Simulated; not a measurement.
# C8H8, PBE: a self-consistent calculation at fixed positions

Program: an electronic-structure code (development build), plane waves with its own PAW datasets. The cell is a crystal's, with a point defect. It was generated, and needn't be a real material.

## Input

Lengths are in Å, energies in eV and positions fractional. Keys for the starting density, mixing and convergence are left out.

```yaml
crystal:
  lattice:
    - [6.303076, -0.022934, 0.274057]
    - [-0.022934, 6.108494, 0.192201]
    - [0.274057, 0.192201, 6.218609]
  atoms:
    - { symbol: C, position: [0.042477, 0.057806, 0.061623] }
    - { symbol: C, position: [0.454518, 0.935284, 0.55878] }
    - { symbol: C, position: [0.578371, 0.448146, 0.960398] }
    - { symbol: H, position: [0.961435, 0.554112, 0.461683] }
    - { symbol: C, position: [0.948387, 0.966123, 0.959047] }
    - { symbol: C, position: [0.565198, 0.043461, 0.447903] }
    - { symbol: C, position: [0.441883, 0.574409, 0.041948] }
    - { symbol: C, position: [0.041953, 0.445899, 0.587468] }
    - { symbol: H, position: [0.147292, 0.154605, 0.146671] }
    - { symbol: H, position: [0.321884, 0.857838, 0.654264] }
    - { symbol: H, position: [0.653292, 0.347863, 0.835866] }
    - { symbol: H, position: [0.852232, 0.656245, 0.349986] }
    - { symbol: C, position: [0.865499, 0.866256, 0.840248] }
    - { symbol: H, position: [0.615895, 0.12843, 0.361792] }
    - { symbol: H, position: [0.342017, 0.652003, 0.154071] }
    - { symbol: H, position: [0.177848, 0.33486, 0.637425] }
kpoints:
  mp_grid: { grid: [3, 3, 3], shift: [0.0, 0.5, 0.5] }
magnetization:
  spin_polarized: false
scf:
  occupations: { method: fermi_dirac }
  lower_state_search: "off"
hamiltonian:
  pseudopotentials: { kind: paw }
  xc: pbe
basis:
  ecutwfc: 420
```

## Result

- Free energy: -2108.0571 eV per cell, -131.7536 eV per atom (its zero depends on the PAW datasets)
- Energy extrapolated to zero smearing: -2107.9016 eV per cell
- Valence electrons: 40
- k-points at the start of the run: 14
- Spin: not polarised

Electrons near each atom are the smooth valence density's integral over a sphere (radii in Å: C 1.06, H 0.66). The spheres may overlap, only waves up to 11 Å⁻¹ are summed, and the values aren't ionic charges.

| Atom | Electrons |
|---|---|
| C 1 | 4.72 |
| C 2 | 4.74 |
| C 3 | 4.32 |
| H 4 | 0.80 |
| C 5 | 5.60 |
| C 6 | 5.08 |
| C 7 | 4.39 |
| C 8 | 3.59 |
| H 9 | 0.83 |
| H 10 | 0.85 |
| H 11 | 0.81 |
| H 12 | 0.53 |
| C 13 | 4.18 |
| H 14 | 1.36 |
| H 15 | 0.89 |
| H 16 | 0.78 |

Long-wave Fourier components of the smooth valence density, as the integral over the cell of the density times exp(-iG·r), in electrons:

| h k l | d, Å | Re | Im |
|---|---|---|---|
| 1 0 0 | 6.285 | -0.45 | 2.23 |
| 0 0 1 | 6.192 | 4.00 | 3.68 |
| 0 1 0 | 6.099 | 4.67 | 1.67 |
| 1 0 1 | 4.618 | 1.86 | 4.02 |
| 0 1 1 | 4.489 | -3.18 | 1.03 |
| 1 -1 0 | 4.402 | 3.53 | 2.37 |
| 1 1 0 | 4.352 | 1.98 | 1.38 |
| 1 0 -1 | 4.229 | 4.83 | -0.79 |
| 0 1 -1 | 4.215 | -0.29 | 1.34 |
| 1 1 1 | 3.752 | 16.9 | -1.37 |
| 1 -1 1 | 3.615 | 18.7 | -0.32 |
| 1 -1 -1 | 3.561 | 18.1 | -1.20 |
| 1 1 -1 | 3.396 | 18.4 | 1.50 |
| 2 0 0 | 3.142 | 12.1 | 0.44 |

This state isn't known to be the ground state.
